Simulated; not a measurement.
# O, PBE: a self-consistent calculation at fixed positions

Program: an electronic-structure code (development build), plane waves with its own PAW datasets. The system is an isolated atom, molecule or cluster in a periodic box.

## Input

Lengths are in Å, energies in eV and positions fractional. Keys for the starting density, mixing and convergence are left out.

```yaml
crystal:
  lattice:
    - [6.405587, 0.0, 0.0]
    - [0.0, 9.722894, 0.0]
    - [0.0, 0.0, 6.407992]
  atoms:
    - { symbol: O, position: [0.343464, 0.49218, 0.11593] }
kpoints:
  mp_grid: { grid: [1, 1, 1], shift: [0.0, 0.0, 0.0] }
magnetization:
  spin_polarized: false
scf:
  occupations: { method: fermi_dirac }
  lower_state_search: "off"
hamiltonian:
  pseudopotentials: { kind: paw }
  xc: pbe
basis:
  ecutwfc: 420
```

## Result

- Free energy: -560.3349 eV per cell, -560.3349 eV per atom (its zero depends on the PAW datasets)
- Energy extrapolated to zero smearing: -560.1439 eV per cell
- Valence electrons: 6
- k-points at the start of the run: 1
- Spin: not polarised

Electrons near each atom are the smooth valence density's integral over a sphere (radii in Å: O 0.95). The spheres may overlap, only waves up to 11 Å⁻¹ are summed, and the values aren't ionic charges.

| Atom | Electrons |
|---|---|
| O 1 | 5.00 |

Long-wave Fourier components of the smooth valence density, as its integral over the cell times exp(-iG·r), in electrons:

| h k l | d, Å | Re | Im |
|---|---|---|---|
| 0 1 0 | 9.723 | -5.77 | -0.28 |
| 0 0 1 | 6.408 | 4.11 | -3.67 |
| 1 0 0 | 6.406 | -3.05 | -4.58 |
| 0 1 1 | 5.351 | -4.14 | 3.34 |
| 0 1 -1 | 5.351 | -3.79 | -3.73 |
| 1 1 0 | 5.349 | 2.72 | 4.56 |
| 1 -1 0 | 5.349 | 3.16 | 4.27 |
| 0 2 0 | 4.861 | 5.16 | 0.51 |
| 1 0 1 | 4.530 | -4.91 | -1.28 |
| 1 0 -1 | 4.530 | 0.71 | -5.02 |
| 1 1 1 | 4.106 | 4.68 | 1.47 |
| 1 1 -1 | 4.106 | -0.93 | 4.81 |
| 1 -1 1 | 4.106 | 4.80 | 1.00 |
| 1 -1 -1 | 4.106 | -0.45 | 4.88 |

This state isn't known to be the ground state.
